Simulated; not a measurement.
# DyITb2, r2SCAN: a self-consistent calculation at fixed positions

Program: an electronic-structure code (development build), plane waves with its own PAW datasets. The cell is a known structure type with other elements put in, at an estimated volume. It was generated, and needn't be a real material.

## Input

Lengths are in Å, energies in eV and positions fractional. Keys for the starting density, mixing and convergence are left out.

```yaml
crystal:
  lattice:
    - [2.29104475, 3.96820185, 0.0]
    - [-2.29104475, 3.96820185, 0.0]
    - [-2.29104475, 1.32273056, 7.74276258]
  atoms:
    - { symbol: Dy, position: [0.5, 0.0, 0.5] }
    - { symbol: I, position: [0.0, 0.0, 0.0] }
    - { symbol: Tb, position: [0.2313, 0.5374, 0.6939] }
    - { symbol: Tb, position: [0.7687, 0.4626, 0.3061] }
kpoints:
  mp_grid: { grid: [5, 5, 3], shift: [0.0, 0.0, 0.5] }
magnetization:
  spin_polarized: false
scf:
  occupations: { method: cold, width: 0.0566 }
hamiltonian:
  pseudopotentials: { kind: paw }
  xc: r2scan
basis:
  ecutwfc: 500
```

## Result

- Free energy: -38043.4110 eV per cell, -9510.8527 eV per atom (its zero depends on the PAW datasets)
- Energy extrapolated to zero smearing: -38043.4103 eV per cell
- Valence electrons: 75
- k-points at the start of the run: 38 (the crystal's symmetry wasn't imposed)
- Spin: not polarised

Electrons near each atom are the smooth valence density's integral over a sphere (radii in Å: Dy 1.40, I 1.40, Tb 1.40). The spheres may overlap, only waves up to 11 Å⁻¹ are summed, and the values aren't ionic charges.

| Atom | Electrons |
|---|---|
| Dy 1 | 18.10 |
| I 2 | 15.09 |
| Tb 3 | 16.86 |
| Tb 4 | 16.86 |

Long-wave Fourier components of the smooth valence density, as its integral over the cell times exp(-iG·r), in electrons:

| h k l | d, Å | Re | Im |
|---|---|---|---|
| 0 0 1 | 7.743 | -14.9 | 0.00 |
| 0 1 1 | 3.912 | 0.80 | 0.00 |
| 1 0 0 | 3.912 | 0.80 | 0.00 |
| 1 1 0 | 3.912 | 0.80 | 0.00 |
| 0 0 2 | 3.871 | 6.41 | 0.00 |
| 0 1 0 | 3.755 | 0.36 | 0.00 |
| 1 0 -1 | 3.755 | 0.37 | 0.00 |
| 1 1 1 | 3.755 | 0.37 | 0.00 |
| 0 1 2 | 3.276 | 46.0 | 0.00 |
| 1 0 1 | 3.276 | 46.0 | 0.00 |
| 1 1 -1 | 3.276 | 46.0 | 0.00 |
| 1 0 -2 | 3.017 | 10.5 | 0.00 |
| 0 1 -1 | 3.017 | 10.5 | 0.00 |
| 1 1 2 | 3.017 | 10.5 | 0.00 |

This state isn't known to be the ground state.
